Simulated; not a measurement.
# V6Pb2, r2SCAN: a self-consistent calculation at fixed positions

Program: an electronic-structure code (development build), plane waves with its own PAW datasets. The cell is a known structure type with other elements put in, at an estimated volume. It was generated, and needn't be a real material.

## Input

Lengths are in Å, energies in eV and positions fractional. Keys for the starting density, mixing and convergence are left out.

```yaml
crystal:
  lattice:
    - [5.015391, 0.0, 0.0]
    - [0.0, 5.015391, 0.0]
    - [0.0, 0.0, 5.015391]
  atoms:
    - { symbol: V, position: [0.25, 0.0, 0.5] }
    - { symbol: V, position: [0.5, 0.75, 0.0] }
    - { symbol: V, position: [0.75, 0.0, 0.5] }
    - { symbol: V, position: [0.5, 0.25, 0.0] }
    - { symbol: V, position: [0.0, 0.5, 0.75] }
    - { symbol: V, position: [0.0, 0.5, 0.25] }
    - { symbol: Pb, position: [0.0, 0.0, 0.0] }
    - { symbol: Pb, position: [0.5, 0.5, 0.5] }
kpoints:
  mp_grid: { grid: [4, 4, 4], shift: [0.0, 0.0, 0.0] }
magnetization:
  spin_polarized: false
scf:
  occupations: { method: cold, width: 0.0454 }
  lower_state_search: "off"
hamiltonian:
  pseudopotentials: { kind: paw }
  xc: r2scan
basis:
  ecutwfc: 500
```

## Result

- Free energy: -41342.7150 eV per cell, -5167.8394 eV per atom (its zero depends on the PAW datasets)
- Energy extrapolated to zero smearing: -41342.7172 eV per cell
- Valence electrons: 106
- k-points at the start of the run: 10
- Spin: not polarised

Electrons near each atom are the smooth valence density's integral over a sphere (radii in Å: V 1.40, Pb 1.40). The spheres may overlap, only waves up to 11 Å⁻¹ are summed, and the values aren't ionic charges.

| Atom | Electrons |
|---|---|
| V 1 | 12.25 |
| V 2 | 12.25 |
| V 3 | 12.25 |
| V 4 | 12.25 |
| V 5 | 12.25 |
| V 6 | 12.25 |
| Pb 7 | 12.53 |
| Pb 8 | 12.53 |

Long-wave Fourier components of the smooth valence density, as its integral over the cell times exp(-iG·r), in electrons:

| h k l | d, Å | Re | Im |
|---|---|---|---|
| 0 1 1 | 3.546 | -1.14 | 0.00 |
| 0 1 -1 | 3.546 | -1.14 | 0.00 |
| 1 0 1 | 3.546 | -1.14 | 0.00 |
| 1 0 -1 | 3.546 | -1.14 | 0.00 |
| 1 1 0 | 3.546 | -1.14 | 0.00 |
| 1 -1 0 | 3.546 | -1.14 | 0.00 |
| 0 0 2 | 2.508 | 26.6 | 0.00 |
| 0 2 0 | 2.508 | 26.6 | 0.00 |
| 2 0 0 | 2.508 | 26.6 | 0.00 |
| 0 1 2 | 2.243 | 25.5 | 0.00 |
| 0 1 -2 | 2.243 | 25.5 | 0.00 |
| 0 2 1 | 2.243 | -25.5 | 0.00 |
| 0 2 -1 | 2.243 | -25.5 | 0.00 |
| 1 0 2 | 2.243 | -25.5 | 0.00 |

This state isn't known to be the ground state.
